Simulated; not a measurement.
# C4N3H5, revPBE: a self-consistent calculation at fixed positions

Program: an electronic-structure code (development build), plane waves with its own PAW datasets. The system is an isolated atom, molecule or cluster in a periodic box.

## Input

Lengths are in Å, energies in eV and positions fractional. Keys for the starting density, mixing and convergence are left out.

```yaml
crystal:
  lattice:
    - [14.980451, 0.0, 0.0]
    - [0.0, 13.503187, 0.0]
    - [0.0, 0.0, 15.282435]
  atoms:
    - { symbol: C, position: [0.410956347, 0.497602271, 0.406038823] }
    - { symbol: C, position: [0.495816393, 0.453230675, 0.402454761] }
    - { symbol: C, position: [0.559552355, 0.481562472, 0.462998053] }
    - { symbol: C, position: [0.538129419, 0.553248796, 0.527107124] }
    - { symbol: "N", position: [0.454073958, 0.590157274, 0.526975879] }
    - { symbol: "N", position: [0.394501524, 0.563920621, 0.469216651] }
    - { symbol: "N", position: [0.604414312, 0.585303593, 0.590005609] }
    - { symbol: H, position: [0.359674848, 0.476332421, 0.361965836] }
    - { symbol: H, position: [0.510462805, 0.399023692, 0.352567596] }
    - { symbol: H, position: [0.625036403, 0.450165144, 0.461224092] }
    - { symbol: H, position: [0.640325152, 0.522322221, 0.605406062] }
    - { symbol: H, position: [0.569201421, 0.600976308, 0.647432404] }
kpoints:
  mp_grid: { grid: [1, 1, 1], shift: [0.0, 0.0, 0.0] }
magnetization:
  spin_polarized: false
scf:
  occupations: { method: fermi_dirac }
  lower_state_search: "off"
hamiltonian:
  pseudopotentials: { kind: paw }
  xc: revpbe
basis:
  ecutwfc: 420
```

## Result

- Free energy: -2241.9906 eV per cell, -186.8325 eV per atom (its zero depends on the PAW datasets)
- Energy extrapolated to zero smearing: -2241.9906 eV per cell
- Valence electrons: 36
- k-points at the start of the run: 1
- Spin: not polarised

Electrons near each atom are the smooth valence density's integral over a sphere (radii in Å: C 1.06, N 1.02, H 0.66). The spheres may overlap, only waves up to 11 Å⁻¹ are summed, and the values aren't ionic charges.

| Atom | Electrons |
|---|---|
| C 1 | 4.85 |
| C 2 | 4.69 |
| C 3 | 4.71 |
| C 4 | 4.88 |
| N 5 | 5.55 |
| N 6 | 5.55 |
| N 7 | 5.42 |
| H 8 | 0.91 |
| H 9 | 0.89 |
| H 10 | 0.90 |
| H 11 | 0.94 |
| H 12 | 0.91 |

Long-wave Fourier components of the smooth valence density, as its integral over the cell times exp(-iG·r), in electrons:

| h k l | d, Å | Re | Im |
|---|---|---|---|
| 0 0 1 | 15.282 | -31.6 | -2.50 |
| 1 0 0 | 14.980 | -30.9 | -0.27 |
| 0 1 0 | 13.503 | -32.3 | 6.63 |
| 1 0 1 | 10.698 | 23.2 | 2.82 |
| 1 0 -1 | 10.698 | 31.1 | -1.98 |
| 0 1 1 | 10.119 | 24.8 | -3.49 |
| 0 1 -1 | 10.119 | 31.8 | -9.06 |
| 1 1 0 | 10.030 | 27.8 | -5.05 |
| 1 -1 0 | 10.030 | 27.7 | 5.81 |
| 1 1 1 | 8.385 | -18.1 | 0.96 |
| 1 1 -1 | 8.385 | -31.4 | 8.57 |
| 1 -1 1 | 8.385 | -23.5 | -7.06 |
| 1 -1 -1 | 8.385 | -24.5 | -4.23 |
| 0 0 2 | 7.641 | 20.7 | 3.60 |

This state isn't known to be the ground state.
